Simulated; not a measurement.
# N2Ca2Ni, PBE: a self-consistent calculation at fixed positions

Program: an electronic-structure code (development build), plane waves with its own PAW datasets. The cell is a crystal's, with a point defect. It was generated, and needn't be a real material.

## Input

Lengths are in Å, energies in eV and positions fractional. Keys for the starting density, mixing and convergence are left out.

```yaml
crystal:
  lattice:
    - [0.110753, 3.616808, -0.028954]
    - [3.587574, 0.110753, -0.01617]
    - [1.876765, 1.913204, -6.195131]
  atoms:
    - { symbol: "N", position: [0.001112, 0.015697, 0.999617] }
    - { symbol: Ca, position: [0.357701, 0.365911, 0.298509] }
    - { symbol: Ca, position: [0.624886, 0.652939, 0.695252] }
    - { symbol: Ni, position: [0.143911, 0.134479, 0.708575] }
    - { symbol: "N", position: [0.87469, 0.853535, 0.287276] }
kpoints:
  mp_grid: { grid: [5, 5, 3], shift: [0.0, 0.5, 0.5] }
magnetization:
  spin_polarized: false
scf:
  occupations: { method: fermi_dirac }
  lower_state_search: "off"
hamiltonian:
  pseudopotentials: { kind: paw }
  xc: pbe
basis:
  ecutwfc: 420
```

## Result

- Free energy: -10239.2925 eV per cell, -2047.8585 eV per atom (its zero depends on the PAW datasets)
- Energy extrapolated to zero smearing: -10239.1921 eV per cell
- Valence electrons: 48
- k-points at the start of the run: 38
- Spin: not polarised

Electrons near each atom are the smooth valence density's integral over a sphere (radii in Å: N 1.02, Ca 1.40, Ni 1.38). The spheres may overlap, only waves up to 11 Å⁻¹ are summed, and the values aren't ionic charges.

| Atom | Electrons |
|---|---|
| N 1 | 4.59 |
| Ca 2 | 8.60 |
| Ca 3 | 8.79 |
| Ni 4 | 18.13 |
| N 5 | 4.60 |

Long-wave Fourier components of the smooth valence density, as its integral over the cell times exp(-iG·r), in electrons:

| h k l | d, Å | Re | Im |
|---|---|---|---|
| 0 0 1 | 6.172 | -6.27 | 11.6 |
| 1 0 1 | 3.481 | 8.23 | 7.98 |
| 1 0 0 | 3.452 | 6.92 | -9.25 |
| 0 1 1 | 3.448 | 7.19 | 9.13 |
| 0 1 0 | 3.433 | 7.79 | -7.78 |
| 0 0 2 | 3.086 | -20.9 | -5.59 |
| 1 0 2 | 2.735 | -1.79 | 4.90 |
| 0 1 2 | 2.713 | -2.03 | 2.31 |
| 1 0 -1 | 2.693 | -2.05 | -3.21 |
| 0 1 -1 | 2.691 | -1.73 | -5.67 |
| 1 1 1 | 2.625 | 28.2 | 0.60 |
| 1 -1 0 | 2.469 | 26.7 | 0.19 |
| 1 1 2 | 2.431 | -6.64 | 8.45 |
| 1 1 0 | 2.401 | -1.55 | -9.46 |

This state isn't known to be the ground state.
